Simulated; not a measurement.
# Co3O7PrBa2, PBE: a self-consistent calculation at fixed positions

Program: an electronic-structure code (development build), plane waves with its own PAW datasets. The cell is a known structure type with other elements put in, then strained and with its atoms displaced. It was generated, and needn't be a real material.

## Input

Lengths are in Å, energies in eV and positions fractional. Keys for the starting density, mixing and convergence are left out.

```yaml
crystal:
  lattice:
    - [3.884571, 0.055083, 0.001839]
    - [0.055083, 3.795831, -0.076774]
    - [0.005559, -0.23202, 11.967876]
  atoms:
    - { symbol: Co, position: [0.003842, 0.991123, 0.35948] }
    - { symbol: Co, position: [0.940044, 0.988449, 0.632656] }
    - { symbol: O, position: [0.470741, 0.971428, 0.019312] }
    - { symbol: Pr, position: [0.514445, 0.502759, 0.500038] }
    - { symbol: O, position: [0.978232, 0.461991, 0.396136] }
    - { symbol: O, position: [0.976775, 0.494354, 0.639108] }
    - { symbol: O, position: [0.968348, 0.002809, 0.161497] }
    - { symbol: O, position: [0.071627, 0.043274, 0.821337] }
    - { symbol: O, position: [0.541852, 0.006814, 0.372245] }
    - { symbol: O, position: [0.43905, 0.966776, 0.636163] }
    - { symbol: Ba, position: [0.491972, 0.574471, 0.185963] }
    - { symbol: Ba, position: [0.517261, 0.49673, 0.810304] }
    - { symbol: Co, position: [0.941593, 0.983222, 0.988785] }
kpoints:
  mp_grid: { grid: [5, 5, 2], shift: [0.0, 0.0, 0.5] }
magnetization:
  spin_polarized: false
scf:
  occupations: { method: fermi_dirac }
  lower_state_search: "off"
hamiltonian:
  pseudopotentials: { kind: paw }
  xc: pbe
basis:
  ecutwfc: 420
```

## Result

- Free energy: -38188.6582 eV per cell, -2937.5891 eV per atom (its zero depends on the PAW datasets)
- Energy extrapolated to zero smearing: -38188.3354 eV per cell
- Valence electrons: 126
- k-points at the start of the run: 25
- Spin: not polarised

Electrons near each atom are the smooth valence density's integral over a sphere (radii in Å: Co 1.39, O 0.95, Pr 1.40, Ba 1.40). The spheres may overlap, only waves up to 11 Å⁻¹ are summed, and the values aren't ionic charges.

| Atom | Electrons |
|---|---|
| Co 1 | 17.32 |
| Co 2 | 17.28 |
| O 3 | 5.58 |
| Pr 4 | 10.57 |
| O 5 | 5.74 |
| O 6 | 5.68 |
| O 7 | 5.57 |
| O 8 | 5.57 |
| O 9 | 5.71 |
| O 10 | 5.67 |
| Ba 11 | 7.48 |
| Ba 12 | 7.47 |
| Co 13 | 16.70 |

Long-wave Fourier components of the smooth valence density, as its integral over the cell times exp(-iG·r), in electrons:

| h k l | d, Å | Re | Im |
|---|---|---|---|
| 0 0 1 | 11.961 | -15.2 | 1.47 |
| 0 0 2 | 5.980 | 9.45 | -0.42 |
| 0 0 3 | 3.987 | 28.8 | -1.94 |
| 1 0 0 | 3.883 | 27.3 | 9.52 |
| 0 1 0 | 3.792 | 39.5 | 4.41 |
| 1 0 1 | 3.696 | -2.16 | 0.09 |
| 1 0 -1 | 3.692 | -1.88 | -1.84 |
| 0 1 -1 | 3.657 | 7.84 | 3.05 |
| 0 1 1 | 3.575 | 10.7 | 0.35 |
| 0 1 -2 | 3.262 | 1.95 | 1.26 |
| 1 0 2 | 3.260 | 3.10 | 7.51 |
| 1 0 -2 | 3.254 | -3.51 | 2.36 |
| 0 1 2 | 3.147 | 10.8 | 1.40 |
| 0 0 4 | 2.990 | -22.6 | 2.98 |

This state isn't known to be the ground state.
